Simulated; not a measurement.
# F6In2, Hartree-Fock: a self-consistent calculation at fixed positions

Program: an electronic-structure code (development build), plane waves with its own PAW datasets. The cell is strained, with displaced atoms. It was generated, and needn't be a real material.

## Input

Lengths are in Å, energies in eV and positions fractional. Keys for the starting density, mixing and convergence are left out.

```yaml
crystal:
  lattice:
    - [1.363845, -4.422671, 0.084693]
    - [-0.005059, 2.511301, -4.018068]
    - [6.28462, 4.515799, -0.017499]
  atoms:
    - { symbol: F, position: [0.801787, 0.733137, 0.756529] }
    - { symbol: F, position: [0.20126, 0.311184, 0.746866] }
    - { symbol: F, position: [0.645015, 0.166867, 0.745116] }
    - { symbol: F, position: [0.148036, 0.270237, 0.230564] }
    - { symbol: F, position: [0.74492, 0.647719, 0.253753] }
    - { symbol: F, position: [0.316044, 0.808023, 0.251718] }
    - { symbol: In, position: [0.980062, 0.002342, 0.98691] }
    - { symbol: In, position: [0.499269, 0.494939, 0.485833] }
kpoints:
  mp_grid: { grid: [3, 3, 2], shift: [0, 0, 0] }
magnetization:
  spin_polarized: false
scf:
  occupations: { method: fermi_dirac }
hamiltonian:
  pseudopotentials: { kind: paw }
  xc: hf
basis:
  ecutwfc: 420
```

## Result

The hybrid ran on the mesh above. Its free energy and density were then corrected to a 5×5×3 mesh, by adding the change that a PBE run showed between the two meshes.

- Free energy: -15874.6895 eV per cell, -1984.3362 eV per atom (its zero depends on the PAW datasets)
- Valence electrons: 68
- k-points at the start of the run: 10
- Spin: not polarised

Electrons near each atom are the smooth valence density's integral over a sphere (radii in Å: F 0.96, In 1.40). The spheres may overlap, only waves up to 11 Å⁻¹ are summed, and the values aren't ionic charges.

| Atom | Electrons |
|---|---|
| F 1 | 6.81 |
| F 2 | 6.81 |
| F 3 | 6.81 |
| F 4 | 6.80 |
| F 5 | 6.81 |
| F 6 | 6.80 |
| In 7 | 10.76 |
| In 8 | 10.74 |

Long-wave Fourier components of the smooth valence density, as its integral over the cell times exp(-iG·r), in electrons:

| h k l | d, Å | Re | Im |
|---|---|---|---|
| 0 0 1 | 7.219 | 0.56 | -0.02 |
| 1 -1 -1 | 4.020 | 0.37 | 1.01 |
| 0 1 0 | 3.976 | -2.20 | -0.78 |
| 1 0 0 | 3.874 | 1.00 | 1.46 |
| 1 -1 0 | 3.810 | 24.8 | 2.55 |
| 0 1 1 | 3.779 | 26.6 | 3.57 |
| 1 0 -1 | 3.725 | 26.9 | 0.06 |
| 0 0 2 | 3.609 | -20.5 | 1.71 |
| 1 -1 -2 | 3.275 | 7.00 | -2.89 |
| 0 1 -1 | 3.247 | 6.42 | -3.86 |
| 1 0 1 | 3.168 | 7.22 | 0.99 |
| 1 -1 1 | 2.958 | 1.08 | 2.44 |
| 0 1 2 | 2.947 | -0.68 | -0.37 |
| 1 0 -2 | 2.938 | 0.86 | 1.07 |

This state isn't known to be the ground state.
